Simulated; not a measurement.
# FeSc3C4, a composed functional: a self-consistent calculation at fixed positions

Program: an electronic-structure code (development build), plane waves with its own PAW datasets. The cell is strained, with displaced atoms. It was generated, and needn't be a real material.

## Input

Lengths are in Å, energies in eV and positions fractional. Keys for the starting density, mixing and convergence are left out.

```yaml
crystal:
  lattice:
    - [-0.01312, 4.342341, -0.032096]
    - [3.327433, -0.010087, 0.001806]
    - [1.653914, 2.210427, -6.048239]
  atoms:
    - { symbol: Fe, position: [0.005934, 0.499934, 0.001807] }
    - { symbol: Sc, position: [0.493981, 0.012312, 0.007366] }
    - { symbol: Sc, position: [0.824793, 0.805092, 0.379329] }
    - { symbol: Sc, position: [0.181121, 0.182932, 0.613654] }
    - { symbol: C, position: [0.476712, 0.612829, 0.747366] }
    - { symbol: C, position: [0.812004, 0.604053, 0.759028] }
    - { symbol: C, position: [0.532185, 0.36785, 0.242976] }
    - { symbol: C, position: [0.218693, 0.384734, 0.247045] }
kpoints:
  mp_grid: { grid: [5, 6, 3], shift: [0.0, 0.5, 0.0] }
magnetization:
  spin_polarized: false
scf:
  occupations: { method: fermi_dirac }
  lower_state_search: "off"
hamiltonian:
  pseudopotentials: { kind: paw }
  xc: { exchange: rpbe, correlation: lda }
basis:
  ecutwfc: 420
```

## Result

- Free energy: -12031.1194 eV per cell, -1503.8899 eV per atom (its zero depends on the PAW datasets)
- Energy extrapolated to zero smearing: -12031.0613 eV per cell
- Valence electrons: 65
- k-points at the start of the run: 45
- Spin: not polarised

Electrons near each atom are the smooth valence density's integral over a sphere (radii in Å: Fe 1.40, Sc 1.40, C 1.06). The spheres may overlap, only waves up to 11 Å⁻¹ are summed, and the values aren't ionic charges.

| Atom | Electrons |
|---|---|
| Fe 1 | 16.31 |
| Sc 2 | 10.12 |
| Sc 3 | 9.90 |
| Sc 4 | 9.94 |
| C 5 | 4.09 |
| C 6 | 4.19 |
| C 7 | 4.36 |
| C 8 | 4.42 |

Long-wave Fourier components of the smooth valence density, as its integral over the cell times exp(-iG·r), in electrons:

| h k l | d, Å | Re | Im |
|---|---|---|---|
| 0 0 1 | 6.033 | 10.5 | -0.89 |
| 1 0 1 | 4.105 | 5.11 | 0.10 |
| 1 0 0 | 4.066 | 8.08 | -0.94 |
| 0 1 0 | 3.208 | -7.82 | -0.75 |
| 0 1 1 | 3.207 | -7.61 | -0.81 |
| 0 0 2 | 3.016 | 9.57 | -0.96 |
| 1 0 2 | 2.972 | -2.81 | -0.21 |
| 1 0 -1 | 2.929 | -2.92 | -0.65 |
| 1 -1 0 | 2.649 | -0.84 | -1.35 |
| 1 1 1 | 2.633 | -0.32 | 1.44 |
| 0 1 -1 | 2.565 | -9.40 | -0.27 |
| 0 1 2 | 2.562 | -8.79 | -1.15 |
| 1 -1 1 | 2.434 | -23.0 | 0.02 |
| 1 1 2 | 2.421 | -23.3 | 0.10 |

This state isn't known to be the ground state.
